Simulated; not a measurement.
# NaI, PBE: a self-consistent calculation at fixed positions

Program: an electronic-structure code (development build), plane waves with its own PAW datasets. The cell matches entry 9008681 of the Crystallography Open Database, at 1.027 times its volume per atom.

## Input

Lengths are in Å, energies in eV and positions fractional. Keys for the starting density, mixing and convergence are left out.

```yaml
crystal:
  lattice:
    - [0.0, 3.265373, 3.265373]
    - [3.265373, 0.0, 3.265373]
    - [3.265373, 3.265373, 0.0]
  atoms:
    - { symbol: Na, position: [0.0, 0.0, 0.0] }
    - { symbol: I, position: [0.5, 0.5, 0.5] }
kpoints:
  mp_grid: { grid: [5, 5, 5], shift: [0.0, 0.0, 0.0] }
magnetization:
  spin_polarized: false
scf:
  occupations: { method: fermi_dirac }
  lower_state_search: "off"
hamiltonian:
  pseudopotentials: { kind: paw }
  xc: pbe
basis:
  ecutwfc: 420
```

## Result

- Free energy: -9001.8842 eV per cell, -4500.9421 eV per atom (its zero depends on the PAW datasets)
- Energy extrapolated to zero smearing: -9001.8842 eV per cell
- Valence electrons: 26
- k-points at the start of the run: 10
- Spin: not polarised

Electrons near each atom are the smooth valence density's integral over a sphere (radii in Å: Na 1.40, I 1.40). The spheres may overlap, only waves up to 11 Å⁻¹ are summed, and the values aren't ionic charges.

| Atom | Electrons |
|---|---|
| Na 1 | 8.17 |
| I 2 | 15.16 |

Long-wave Fourier components of the smooth valence density, as its integral over the cell times exp(-iG·r), in electrons:

| h k l | d, Å | Re | Im |
|---|---|---|---|
| 0 0 1 | 3.771 | -4.87 | 0.00 |
| 0 1 0 | 3.771 | -4.87 | 0.00 |
| 1 0 0 | 3.771 | -4.87 | 0.00 |
| 1 1 1 | 3.771 | -4.87 | 0.00 |
| 0 1 1 | 3.265 | 17.7 | 0.00 |
| 1 0 1 | 3.265 | 17.7 | 0.00 |
| 1 1 0 | 3.265 | 17.7 | 0.00 |
| 0 1 -1 | 2.309 | 13.6 | 0.00 |
| 1 0 -1 | 2.309 | 13.6 | 0.00 |
| 1 1 2 | 2.309 | 13.6 | 0.00 |
| 1 -1 0 | 2.309 | 13.6 | 0.00 |
| 1 2 1 | 2.309 | 13.6 | 0.00 |
| 2 1 1 | 2.309 | 13.6 | 0.00 |
| 0 1 2 | 1.969 | -1.03 | 0.00 |

This state isn't known to be the ground state.
